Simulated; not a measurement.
# Ba2Ge4, HSE06: a self-consistent calculation at fixed positions

Program: an electronic-structure code (development build), plane waves with its own PAW datasets. The cell is strained, with displaced atoms. It was generated, and needn't be a real material.

## Input

Lengths are in Å, energies in eV and positions fractional. Keys for the starting density, mixing and convergence are left out.

```yaml
crystal:
  lattice:
    - [0.004127, 4.814196, -0.002258]
    - [4.815789, 0.004127, 0.019919]
    - [2.379104, 2.412659, -7.438126]
  atoms:
    - { symbol: Ba, position: [0.023619, 0.003677, 0.00489] }
    - { symbol: Ba, position: [0.743481, 0.234966, 0.501029] }
    - { symbol: Ge, position: [0.442059, 0.386796, 0.202917] }
    - { symbol: Ge, position: [0.188832, 0.659128, 0.635609] }
    - { symbol: Ge, position: [0.350236, 0.873827, 0.318574] }
    - { symbol: Ge, position: [0.55039, 0.592845, 0.849972] }
kpoints:
  mp_grid: { grid: [2, 2, 1], shift: [0, 0, 0] }
magnetization:
  spin_polarized: false
scf:
  occupations: { method: fermi_dirac }
hamiltonian:
  pseudopotentials: { kind: paw }
  xc: hse06
basis:
  ecutwfc: 420
```

## Result

The hybrid ran on the mesh above. Its free energy and density were then corrected to a 4×4×3 mesh, by adding the change that a PBE run showed between the two meshes.

- Free energy: -29094.6052 eV per cell, -4849.1009 eV per atom (its zero depends on the PAW datasets)
- Valence electrons: 76
- k-points at the start of the run: 4
- Spin: not polarised

Electrons near each atom are the smooth valence density's integral over a sphere (radii in Å: Ba 1.40, Ge 1.40). The spheres may overlap, only waves up to 11 Å⁻¹ are summed, and the values aren't ionic charges.

| Atom | Electrons |
|---|---|
| Ba 1 | 7.38 |
| Ba 2 | 7.39 |
| Ge 3 | 12.93 |
| Ge 4 | 12.84 |
| Ge 5 | 13.07 |
| Ge 6 | 12.76 |

Long-wave Fourier components of the smooth valence density, as its integral over the cell times exp(-iG·r), in electrons:

| h k l | d, Å | Re | Im |
|---|---|---|---|
| 0 0 1 | 7.447 | -2.58 | -4.13 |
| 0 1 0 | 4.593 | -10.2 | 10.9 |
| 1 0 1 | 4.582 | -11.0 | 16.0 |
| 1 0 0 | 4.580 | -18.9 | -15.7 |
| 0 1 1 | 4.571 | -14.5 | -14.4 |
| 0 0 2 | 3.723 | -11.4 | 1.39 |
| 0 1 -1 | 3.471 | 8.09 | 7.18 |
| 1 0 2 | 3.458 | 10.3 | -0.36 |
| 1 0 -1 | 3.454 | 2.29 | -3.83 |
| 0 1 2 | 3.442 | 3.57 | 0.59 |
| 1 1 1 | 3.408 | 0.11 | -1.36 |
| 1 -1 0 | 3.402 | -0.77 | -0.72 |
| 1 1 0 | 3.105 | 25.2 | -0.86 |
| 1 -1 1 | 3.102 | 17.8 | -0.44 |

This state isn't known to be the ground state.
